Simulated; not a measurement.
# Fe2Ba2P6Y2, a composed functional: a self-consistent calculation at fixed positions

Program: an electronic-structure code (development build), plane waves with its own PAW datasets. The cell is a known structure type with other elements put in, then strained and with its atoms displaced. It was generated, and needn't be a real material.

## Input

Lengths are in Å, energies in eV and positions fractional. Keys for the starting density, mixing and convergence are left out.

```yaml
crystal:
  lattice:
    - [3.987479, -0.005429, -0.00516]
    - [2.002811, -6.694542, 0.012474]
    - [0.013234, 0.023108, -10.290631]
  atoms:
    - { symbol: Fe, position: [0.494192, 0.03228, 0.746824] }
    - { symbol: Fe, position: [0.603851, 0.932533, 0.255939] }
    - { symbol: Ba, position: [0.666914, 0.531474, 0.74578] }
    - { symbol: Ba, position: [0.296037, 0.51555, 0.232702] }
    - { symbol: P, position: [0.374239, 0.268156, 0.942287] }
    - { symbol: P, position: [0.637175, 0.735, 0.462873] }
    - { symbol: P, position: [0.640531, 0.709621, 0.061136] }
    - { symbol: P, position: [0.42077, 0.242528, 0.552719] }
    - { symbol: "Y", position: [0.000315, 0.004937, 0.00351] }
    - { symbol: "Y", position: [0.011265, 0.000214, 0.507075] }
    - { symbol: P, position: [0.049734, 0.866987, 0.735817] }
    - { symbol: P, position: [0.952901, 0.13677, 0.249533] }
kpoints:
  mp_grid: { grid: [5, 3, 2], shift: [0.5, 0.5, 0.0] }
magnetization:
  spin_polarized: false
scf:
  occupations: { method: fermi_dirac }
  lower_state_search: "off"
hamiltonian:
  pseudopotentials: { kind: paw }
  xc:
    exchange: { pbe: { weight: 1.0, kappa: 0.465, mu: 0.1889 } }
    correlation: lda
basis:
  ecutwfc: 420
```

## Result

- Free energy: -33247.0520 eV per cell, -2770.5877 eV per atom (its zero depends on the PAW datasets)
- Energy extrapolated to zero smearing: -33246.8634 eV per cell
- Valence electrons: 104
- k-points at the start of the run: 16
- Spin: not polarised

Electrons near each atom are the smooth valence density's integral over a sphere (radii in Å: Fe 1.40, Ba 1.40, P 1.39, Y 1.40). The spheres may overlap, only waves up to 11 Å⁻¹ are summed, and the values aren't ionic charges.

| Atom | Electrons |
|---|---|
| Fe 1 | 15.76 |
| Fe 2 | 15.59 |
| Ba 3 | 7.44 |
| Ba 4 | 7.45 |
| P 5 | 4.44 |
| P 6 | 4.44 |
| P 7 | 4.50 |
| P 8 | 4.51 |
| Y 9 | 8.98 |
| Y 10 | 9.22 |
| P 11 | 4.86 |
| P 12 | 4.61 |

Long-wave Fourier components of the smooth valence density, as its integral over the cell times exp(-iG·r), in electrons:

| h k l | d, Å | Re | Im |
|---|---|---|---|
| 0 0 1 | 10.290 | -0.80 | 0.61 |
| 0 1 0 | 6.692 | 34.8 | 4.92 |
| 0 1 -1 | 5.622 | -10.0 | -2.52 |
| 0 1 1 | 5.598 | 4.56 | 0.81 |
| 0 0 2 | 5.145 | -20.5 | -3.81 |
| 0 1 -2 | 4.088 | -6.05 | -4.90 |
| 0 1 2 | 4.070 | -4.32 | -3.75 |
| 1 1 0 | 3.824 | -10.3 | 4.46 |
| 1 0 0 | 3.819 | -16.2 | 7.36 |
| 1 1 1 | 3.586 | 4.75 | -0.01 |
| 1 0 1 | 3.584 | 4.32 | -4.75 |
| 1 1 -1 | 3.583 | -3.38 | 0.45 |
| 1 0 -1 | 3.576 | -2.68 | 2.87 |
| 0 0 3 | 3.430 | 0.59 | 0.62 |

This state isn't known to be the ground state.
